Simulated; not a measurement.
# Na2As2Li, a composed functional: a self-consistent calculation at fixed positions

Program: an electronic-structure code (development build), plane waves with its own PAW datasets. The cell is a known structure type with other elements put in, then strained and with its atoms displaced. It was generated, and needn't be a real material.

## Input

Lengths are in Å, energies in eV and positions fractional. Keys for the starting density, mixing and convergence are left out.

```yaml
crystal:
  lattice:
    - [5.3e-05, 3.45111, 0.00101]
    - [5.070969, 7.7e-05, -0.00046]
    - [2.535992, 1.724041, -5.302768]
  atoms:
    - { symbol: Na, position: [0.299535, 0.304466, 0.369998] }
    - { symbol: Na, position: [0.699257, 0.663598, 0.627603] }
    - { symbol: As, position: [0.290153, 0.843273, 0.324003] }
    - { symbol: As, position: [0.6444, 0.170496, 0.71691] }
    - { symbol: Li, position: [0.016089, 0.005071, 0.99447] }
kpoints:
  mp_grid: { grid: [4, 3, 2], shift: [0, 0, 0] }
magnetization:
  spin_polarized: false
scf:
  occupations: { method: fermi_dirac }
hamiltonian:
  pseudopotentials: { kind: paw }
  xc:
    exchange: pbe
    correlation: pbe
    exx: [{ coeff: 0.277, omega: 1.129 }, { coeff: 0.122 }]
basis:
  ecutwfc: 420
```

## Result

The hybrid ran on the mesh above. Its free energy and density were then corrected to a 6×4×4 mesh, by adding the change that a PBE run showed between the two meshes.

- Free energy: -12889.1965 eV per cell, -2577.8393 eV per atom (its zero depends on the PAW datasets)
- Valence electrons: 51
- k-points at the start of the run: 14
- Spin: not polarised

Electrons near each atom are the smooth valence density's integral over a sphere (radii in Å: Na 1.40, As 1.40, Li 1.40). The spheres may overlap, only waves up to 11 Å⁻¹ are summed, and the values aren't ionic charges.

| Atom | Electrons |
|---|---|
| Na 1 | 8.72 |
| Na 2 | 8.93 |
| As 3 | 14.09 |
| As 4 | 14.10 |
| Li 5 | 3.34 |

Long-wave Fourier components of the smooth valence density, as its integral over the cell times exp(-iG·r), in electrons:

| h k l | d, Å | Re | Im |
|---|---|---|---|
| 0 0 1 | 5.303 | -17.1 | 1.13 |
| 0 1 1 | 4.575 | 12.6 | -3.30 |
| 0 1 0 | 4.575 | 8.76 | -1.31 |
| 1 0 0 | 3.282 | -11.6 | -2.20 |
| 1 0 1 | 3.281 | -19.5 | -1.37 |
| 0 1 2 | 2.900 | -3.75 | 6.92 |
| 0 1 -1 | 2.900 | -5.02 | -0.62 |
| 1 1 1 | 2.853 | -4.09 | 0.62 |
| 1 -1 0 | 2.853 | -4.01 | -6.13 |
| 0 0 2 | 2.651 | -12.8 | 3.82 |
| 0 2 1 | 2.535 | 30.5 | -1.26 |
| 1 -1 -1 | 2.513 | -1.05 | 3.46 |
| 1 1 0 | 2.513 | 2.24 | 0.38 |
| 1 1 2 | 2.512 | -4.45 | -1.27 |

This state isn't known to be the ground state.
